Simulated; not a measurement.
# C2PtNaRb, r2SCAN: a self-consistent calculation at fixed positions

Program: an electronic-structure code (development build), plane waves with its own PAW datasets. The cell is a crystal's, with a point defect. It was generated, and needn't be a real material.

## Input

Lengths are in Å, energies in eV and positions fractional. Keys for the starting density, mixing and convergence are left out.

```yaml
crystal:
  lattice:
    - [4.896234, -0.108645, 0.074186]
    - [-2.542206, 4.477778, 0.113365]
    - [0.072192, 0.169064, 4.965649]
  atoms:
    - { symbol: C, position: [0.999268, 0.99981, 0.376289] }
    - { symbol: C, position: [0.9943, 0.995947, 0.61513] }
    - { symbol: Pt, position: [0.009392, 0.011494, 0.994496] }
    - { symbol: Na, position: [0.322261, 0.656127, 0.283024] }
    - { symbol: Rb, position: [0.665991, 0.334751, 0.729148] }
kpoints:
  mp_grid: { grid: [4, 4, 4], shift: [0.0, 0.0, 0.0] }
magnetization:
  spin_polarized: false
scf:
  occupations: { method: fermi_dirac }
  lower_state_search: "off"
hamiltonian:
  pseudopotentials: { kind: paw }
  xc: r2scan
basis:
  ecutwfc: 500
```

## Result

- Free energy: -17806.4944 eV per cell, -3561.2989 eV per atom (its zero depends on the PAW datasets)
- Energy extrapolated to zero smearing: -17806.4926 eV per cell
- Valence electrons: 44
- k-points at the start of the run: 36
- Spin: not polarised

Electrons near each atom are the smooth valence density's integral over a sphere (radii in Å: C 1.06, Pt 1.40, Na 1.40, Rb 1.40). The spheres may overlap, only waves up to 11 Å⁻¹ are summed, and the values aren't ionic charges.

| Atom | Electrons |
|---|---|
| C 1 | 4.65 |
| C 2 | 4.67 |
| Pt 3 | 17.56 |
| Na 4 | 8.17 |
| Rb 5 | 7.54 |

Long-wave Fourier components of the smooth valence density, as its integral over the cell times exp(-iG·r), in electrons:

| h k l | d, Å | Re | Im |
|---|---|---|---|
| 0 0 1 | 4.955 | 7.64 | -0.75 |
| 0 1 0 | 4.412 | 13.4 | 0.10 |
| 1 -1 0 | 4.362 | 13.8 | 1.48 |
| 1 0 0 | 4.199 | 13.9 | -2.31 |
| 0 1 1 | 3.414 | 19.1 | 0.11 |
| 1 0 1 | 3.303 | -1.22 | 0.88 |
| 1 -1 -1 | 3.283 | -0.88 | -1.96 |
| 1 -1 1 | 3.265 | 18.8 | 0.90 |
| 0 1 -1 | 3.188 | -0.57 | -3.22 |
| 1 0 -1 | 3.112 | 18.2 | -1.03 |
| 1 -2 0 | 2.572 | 22.5 | 0.45 |
| 0 0 2 | 2.478 | 0.62 | 2.29 |
| 1 1 0 | 2.472 | 21.4 | -0.24 |
| 2 -1 0 | 2.446 | 21.2 | 0.17 |

This state isn't known to be the ground state.
